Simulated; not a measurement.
# CoF, a composed functional: a self-consistent calculation at fixed positions

Program: an electronic-structure code (development build), plane waves with its own PAW datasets. The cell is a known structure type with other elements put in, then strained and with its atoms displaced. It was generated, and needn't be a real material.

## Input

Lengths are in Å, energies in eV and positions fractional. Keys for the starting density, mixing and convergence are left out.

```yaml
crystal:
  lattice:
    - [-0.084248, 2.192932, 2.122859]
    - [2.259627, -0.129086, 2.167697]
    - [2.209245, 2.187387, -0.078704]
  atoms:
    - { symbol: Co, position: [0.533158, 0.470819, 0.516053], spin: 3.0 }
    - { symbol: F, position: [0.977827, 0.024855, 0.996488] }
kpoints:
  mp_grid: { grid: [4, 4, 4], shift: [0, 0, 0] }
magnetization:
  spin_polarized: true
scf:
  occupations: { method: fermi_dirac }
hamiltonian:
  pseudopotentials: { kind: paw }
  xc: { preset: r2scan0, exx: 0.275 }
basis:
  ecutwfc: 500
```

## Result

The hybrid ran on the mesh above. Its free energy and density were then corrected to a 7×7×7 mesh, by adding the change that an r2SCAN run showed between the two meshes.

- Free energy: -5937.8998 eV per cell, -2968.9499 eV per atom (its zero depends on the PAW datasets)
- Valence electrons: 24
- k-points at the start of the run: 36
- Spin: collinear
- Total spin moment of the cell: about 1.9 μB

Electrons near each atom are the smooth valence density's integral over a sphere (radii in Å: Co 1.39, F 0.96). The spheres may overlap, only waves up to 11 Å⁻¹ are summed, and the values aren't ionic charges. The spin moments are the program's own, from other spheres that don't overlap.

| Atom | Electrons | Spin moment, μB |
|---|---|---|
| Co 1 | 16.27 | 1.86 |
| F 2 | 6.78 | 0.05 |

Long-wave Fourier components of the smooth valence density, as its integral over the cell times exp(-iG·r), in electrons:

| h k l | d, Å | Re | Im |
|---|---|---|---|
| 0 1 0 | 2.668 | -6.71 | -2.99 |
| 1 0 0 | 2.596 | -6.54 | 3.15 |
| 0 0 1 | 2.594 | -6.70 | 1.30 |
| 1 1 1 | 2.471 | -6.48 | 1.46 |
| 0 1 1 | 2.273 | 15.3 | 0.29 |
| 1 0 1 | 2.249 | 14.7 | -2.55 |
| 1 1 0 | 2.182 | 14.9 | -0.34 |
| 1 -1 0 | 1.649 | 10.5 | -2.22 |
| 0 1 -1 | 1.612 | 10.6 | 1.71 |
| 1 0 -1 | 1.588 | 10.7 | -0.50 |
| 1 2 1 | 1.560 | 10.5 | 0.01 |
| 1 1 2 | 1.553 | 10.2 | -1.64 |
| 2 1 1 | 1.524 | 9.74 | -2.05 |
| 1 -1 1 | 1.397 | -3.61 | 3.83 |

This state isn't known to be the ground state. A hybrid can settle in a wrong state on a partly filled d or f shell, so these values are doubtful.
